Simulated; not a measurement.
# F4K2Mn, r2SCAN: a self-consistent calculation at fixed positions

Program: an electronic-structure code (development build), plane waves with its own PAW datasets. The cell is a known structure type with other elements put in, at an estimated volume. It was generated, and needn't be a real material.

## Input

Lengths are in Å, energies in eV and positions fractional. Keys for the starting density, mixing and convergence are left out.

```yaml
crystal:
  lattice:
    - [0.0, 4.098116, 0.0]
    - [4.098116, 0.0, 0.0]
    - [2.049058, 2.049058, -6.28997]
  atoms:
    - { symbol: F, position: [0.0, 0.5, 0.0] }
    - { symbol: F, position: [0.5, 0.0, 0.0] }
    - { symbol: K, position: [0.3569, 0.3569, 0.2862] }
    - { symbol: K, position: [0.6431, 0.6431, 0.7138] }
    - { symbol: Mn, position: [0.0, 0.0, 0.0] }
    - { symbol: F, position: [0.1523, 0.1523, 0.6954] }
    - { symbol: F, position: [0.8477, 0.8477, 0.3046] }
kpoints:
  mp_grid: { grid: [5, 5, 3], shift: [0.0, 0.0, 0.5] }
magnetization:
  spin_polarized: true
scf:
  occupations: { method: fermi_dirac, width: 0.0592 }
hamiltonian:
  pseudopotentials: { kind: paw }
  xc: r2scan
basis:
  ecutwfc: 500
```

## Result

- Free energy: -10236.8015 eV per cell, -1462.4002 eV per atom (its zero depends on the PAW datasets)
- Energy extrapolated to zero smearing: -10236.8015 eV per cell
- Valence electrons: 61
- k-points at the start of the run: 24
- Spin: collinear
- Total spin moment of the cell: about 5.0 μB

Electrons near each atom are the smooth valence density's integral over a sphere (radii in Å: F 0.96, K 1.40, Mn 1.40). The spheres may overlap, only waves up to 11 Å⁻¹ are summed, and the values aren't ionic charges. The spin moments are the program's own, from other spheres that don't overlap.

| Atom | Electrons | Spin moment, μB |
|---|---|---|
| F 1 | 6.79 | 0.08 |
| F 2 | 6.79 | 0.08 |
| K 3 | 7.85 | 0.00 |
| K 4 | 7.85 | 0.00 |
| Mn 5 | 14.83 | 3.99 |
| F 6 | 6.77 | 0.05 |
| F 7 | 6.77 | 0.05 |

Long-wave Fourier components of the smooth valence density, as its integral over the cell times exp(-iG·r), in electrons:

| h k l | d, Å | Re | Im |
|---|---|---|---|
| 0 0 1 | 6.290 | 19.0 | 0.00 |
| 0 1 0 | 3.897 | 11.2 | 0.00 |
| 0 1 1 | 3.897 | 11.2 | 0.00 |
| 1 0 0 | 3.897 | 11.2 | 0.00 |
| 1 0 1 | 3.897 | 11.2 | 0.00 |
| 0 0 2 | 3.145 | 3.65 | 0.00 |
| 0 1 2 | 2.931 | 8.56 | 0.00 |
| 0 1 -1 | 2.931 | 8.56 | 0.00 |
| 1 0 2 | 2.931 | 8.56 | 0.00 |
| 1 0 -1 | 2.931 | 8.56 | 0.00 |
| 1 1 1 | 2.898 | 20.0 | 0.00 |
| 1 -1 0 | 2.898 | 20.0 | 0.00 |
| 1 1 0 | 2.632 | -6.19 | 0.00 |
| 1 1 2 | 2.632 | -6.19 | 0.00 |

This state isn't known to be the ground state.
